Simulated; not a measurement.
# N6Na4K2B2, a composed functional: a self-consistent calculation at fixed positions

Program: an electronic-structure code (development build), plane waves with its own PAW datasets. The cell is a known structure type with other elements put in, at an estimated volume, with no exact symmetry. It was generated, and needn't be a real material.

## Input

Lengths are in Å, energies in eV and positions fractional. Keys for the starting density, mixing and convergence are left out.

```yaml
crystal:
  lattice:
    - [5.81822125, 0.19261624, -0.08973274]
    - [0.17867758, 5.82609326, 0.01279891]
    - [-0.08273383, 0.01272173, 5.3804238]
  atoms:
    - { symbol: "N", position: [0.248233, 0.745177, 0.024669] }
    - { symbol: "N", position: [0.760087, 0.261678, 0.964091] }
    - { symbol: Na, position: [0.484448, 0.74935, 0.369615] }
    - { symbol: Na, position: [0.029943, 0.735124, 0.383389] }
    - { symbol: Na, position: [0.98279, 0.260184, 0.629809] }
    - { symbol: Na, position: [0.512179, 0.257029, 0.650254] }
    - { symbol: "N", position: [0.238129, 0.982128, 0.644799] }
    - { symbol: "N", position: [0.262927, 0.541393, 0.656642] }
    - { symbol: "N", position: [0.767835, 0.043132, 0.345163] }
    - { symbol: "N", position: [0.750084, 0.467287, 0.345736] }
    - { symbol: K, position: [0.767637, 0.737224, 0.931012] }
    - { symbol: K, position: [0.248407, 0.25066, 0.098309] }
    - { symbol: B, position: [0.254598, 0.738893, 0.777895] }
    - { symbol: B, position: [0.741224, 0.231728, 0.209119] }
kpoints:
  mp_grid: { grid: [3, 3, 4], shift: [0.5, 0.0, 0.5] }
magnetization:
  spin_polarized: false
scf:
  occupations: { method: fermi_dirac }
  lower_state_search: "off"
hamiltonian:
  pseudopotentials: { kind: paw }
  xc: { exchange: { b88: 0.35, rpw86: 0.65 }, correlation: lyp }
basis:
  ecutwfc: 420
```

## Result

- Free energy: -11720.6315 eV per cell, -837.1880 eV per atom (its zero depends on the PAW datasets)
- Energy extrapolated to zero smearing: -11720.4580 eV per cell
- Valence electrons: 90
- k-points at the start of the run: 18
- Spin: not polarised

Electrons near each atom are the smooth valence density's integral over a sphere (radii in Å: N 1.02, Na 1.40, K 1.40, B 1.15). The spheres may overlap, only waves up to 11 Å⁻¹ are summed, and the values aren't ionic charges.

| Atom | Electrons |
|---|---|
| N 1 | 4.96 |
| N 2 | 4.97 |
| Na 3 | 8.65 |
| Na 4 | 8.71 |
| Na 5 | 8.76 |
| Na 6 | 8.72 |
| N 7 | 4.74 |
| N 8 | 5.05 |
| N 9 | 5.01 |
| N 10 | 4.75 |
| K 11 | 7.90 |
| K 12 | 7.89 |
| B 13 | 5.07 |
| B 14 | 5.08 |

Long-wave Fourier components of the smooth valence density, as its integral over the cell times exp(-iG·r), in electrons:

| h k l | d, Å | Re | Im |
|---|---|---|---|
| 0 1 0 | 5.817 | -2.60 | -0.51 |
| 1 0 0 | 5.808 | 1.43 | -0.90 |
| 0 0 1 | 5.378 | -9.75 | 0.21 |
| 1 1 0 | 4.248 | 6.82 | -0.23 |
| 1 0 -1 | 4.009 | -7.31 | 1.64 |
| 1 -1 0 | 3.985 | -6.18 | -0.57 |
| 0 1 1 | 3.961 | 10.7 | -1.20 |
| 0 1 -1 | 3.937 | -10.9 | 0.37 |
| 1 0 1 | 3.886 | 6.36 | 1.25 |
| 1 1 -1 | 3.364 | -4.58 | -0.45 |
| 1 1 1 | 3.304 | -6.33 | 1.42 |
| 1 -1 -1 | 3.241 | 3.71 | -0.96 |
| 1 -1 1 | 3.163 | 6.76 | -0.99 |
| 0 2 0 | 2.909 | -32.9 | -2.15 |

This state isn't known to be the ground state.
